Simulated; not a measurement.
# Ni2B2Nb2ReN2Cl2, r2SCAN: a self-consistent calculation at fixed positions

Program: an electronic-structure code (development build), plane waves with its own PAW datasets. The cell is a stack of two films. It was generated, and needn't be a real material.

## Input

Lengths are in Å, energies in eV and positions fractional. Keys for the starting density, mixing and convergence are left out.

```yaml
crystal:
  lattice:
    - [3.526198, 0.002841, 0.050165]
    - [0.817546, 6.29601, -0.100314]
    - [0.137105, -0.175608, 9.578016]
  atoms:
    - { symbol: Ni, position: [0.149938, 0.79239, 0.234879], spin: -2.0 }
    - { symbol: Ni, position: [0.570416, 0.961606, 0.082246], spin: 2.0 }
    - { symbol: B, position: [0.314341, 0.448851, 0.240794] }
    - { symbol: B, position: [0.467423, 0.253214, 0.093528] }
    - { symbol: Nb, position: [0.005688, 0.136005, 0.236957], spin: -1.0 }
    - { symbol: Nb, position: [0.779154, 0.537729, 0.085768], spin: 1.0 }
    - { symbol: Re, position: [0.161084, 0.873515, 0.624908], spin: -2.0 }
    - { symbol: "N", position: [0.164118, 0.12822, 0.495329] }
    - { symbol: "N", position: [0.137694, 0.623973, 0.803208] }
    - { symbol: Cl, position: [0.67996, 0.120773, 0.788584] }
    - { symbol: Cl, position: [0.665601, 0.668962, 0.531674] }
kpoints:
  mp_grid: { grid: [5, 3, 2], shift: [0.0, 0.0, 0.0] }
magnetization:
  spin_polarized: true
scf:
  occupations: { method: fermi_dirac }
hamiltonian:
  pseudopotentials: { kind: paw }
  xc: r2scan
basis:
  ecutwfc: 500
```

## Result

- Free energy: -34938.1218 eV per cell, -3176.1929 eV per atom (its zero depends on the PAW datasets)
- Energy extrapolated to zero smearing: -34938.0094 eV per cell
- Valence electrons: 107
- k-points at the start of the run: 16
- Spin: collinear
- Total spin moment of the cell: about 0.5 μB

Electrons near each atom are the smooth valence density's integral over a sphere (radii in Å: Ni 1.38, B 1.15, Nb 1.40, Re 1.40, N 1.02, Cl 1.28). The spheres may overlap, only waves up to 11 Å⁻¹ are summed, and the values aren't ionic charges. The spin moments are the program's own, from other spheres that don't overlap.

| Atom | Electrons | Spin moment, μB |
|---|---|---|
| Ni 1 | 17.87 | 0.01 |
| Ni 2 | 17.92 | -0.03 |
| B 3 | 2.74 | 0.01 |
| B 4 | 3.12 | 0.01 |
| Nb 5 | 11.49 | -0.09 |
| Nb 6 | 11.22 | -0.07 |
| Re 7 | 13.40 | -0.91 |
| N 8 | 4.46 | 0.54 |
| N 9 | 4.26 | 1.56 |
| Cl 10 | 6.13 | 0.01 |
| Cl 11 | 6.36 | -0.02 |

Long-wave Fourier components of the smooth valence density, as its integral over the cell times exp(-iG·r), in electrons:

| h k l | d, Å | Re | Im |
|---|---|---|---|
| 0 0 1 | 9.570 | 12.6 | -26.5 |
| 0 1 0 | 6.292 | 25.1 | 21.1 |
| 0 1 -1 | 5.347 | -3.20 | 1.88 |
| 0 1 1 | 5.173 | 2.79 | -8.30 |
| 0 0 2 | 4.785 | -12.9 | -37.5 |
| 0 1 -2 | 3.877 | -17.3 | 8.98 |
| 0 1 2 | 3.744 | 9.26 | -16.8 |
| 1 0 0 | 3.495 | 7.69 | -6.67 |
| 1 0 1 | 3.318 | -15.6 | 9.98 |
| 1 0 -1 | 3.249 | -9.77 | 19.9 |
| 1 1 0 | 3.240 | 7.99 | -2.93 |
| 0 0 3 | 3.190 | -13.1 | 2.35 |
| 0 2 0 | 3.146 | 3.28 | -0.82 |
| 1 1 1 | 3.080 | -20.3 | 5.68 |

This state isn't known to be the ground state.
